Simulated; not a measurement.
# P6Sn2, PBE: a self-consistent calculation at fixed positions

Program: an electronic-structure code (development build), plane waves with its own PAW datasets. The cell matches entry 1527463 of the Crystallography Open Database, at 1.001 times its volume per atom.

## Input

Lengths are in Å, energies in eV and positions fractional. Keys for the starting density, mixing and convergence are left out.

```yaml
crystal:
  lattice:
    - [3.690929, 2.13096, 3.505765]
    - [-3.690929, 2.13096, 3.505765]
    - [0.0, -4.261919, 3.505765]
  atoms:
    - { symbol: P, position: [0.7967, 0.255, 0.7967] }
    - { symbol: P, position: [0.7967, 0.7967, 0.255] }
    - { symbol: P, position: [0.255, 0.7967, 0.7967] }
    - { symbol: P, position: [0.2033, 0.745, 0.2033] }
    - { symbol: P, position: [0.745, 0.2033, 0.2033] }
    - { symbol: P, position: [0.2033, 0.2033, 0.745] }
    - { symbol: Sn, position: [0.2576, 0.2576, 0.2576] }
    - { symbol: Sn, position: [0.7424, 0.7424, 0.7424] }
kpoints:
  mp_grid: { grid: [4, 4, 4], shift: [0.0, 0.0, 0.0] }
magnetization:
  spin_polarized: false
scf:
  occupations: { method: tetrahedron }
  lower_state_search: "off"
hamiltonian:
  pseudopotentials: { kind: paw }
  xc: pbe
basis:
  ecutwfc: 420
```

## Result

- Free energy: -16582.7465 eV per cell, -2072.8433 eV per atom (its zero depends on the PAW datasets)
- Valence electrons: 58
- k-points at the start of the run: 13
- Spin: not polarised

Electrons near each atom are the smooth valence density's integral over a sphere (radii in Å: P 1.39, Sn 1.40). The spheres may overlap, only waves up to 11 Å⁻¹ are summed, and the values aren't ionic charges.

| Atom | Electrons |
|---|---|
| P 1 | 4.66 |
| P 2 | 4.66 |
| P 3 | 4.66 |
| P 4 | 4.66 |
| P 5 | 4.66 |
| P 6 | 4.66 |
| Sn 7 | 12.22 |
| Sn 8 | 12.22 |

Long-wave Fourier components of the smooth valence density, as its integral over the cell times exp(-iG·r), in electrons:

| h k l | d, Å | Re | Im |
|---|---|---|---|
| 0 0 1 | 5.463 | 2.89 | 0.00 |
| 0 1 0 | 5.463 | 2.89 | 0.00 |
| 1 0 0 | 5.463 | 2.89 | 0.00 |
| 0 1 1 | 4.061 | -14.0 | 0.00 |
| 1 0 1 | 4.061 | -14.0 | 0.00 |
| 1 1 0 | 4.061 | -14.0 | 0.00 |
| 0 1 -1 | 3.691 | 14.3 | 0.00 |
| 1 0 -1 | 3.691 | 14.3 | 0.00 |
| 1 -1 0 | 3.691 | 14.3 | 0.00 |
| 1 1 1 | 3.506 | 10.5 | 0.00 |
| 1 1 -1 | 3.058 | -2.98 | 0.00 |
| 1 -1 1 | 3.058 | -2.98 | 0.00 |
| 1 -1 -1 | 3.058 | -2.98 | 0.00 |
| 0 0 2 | 2.731 | -22.4 | 0.00 |

This state isn't known to be the ground state.
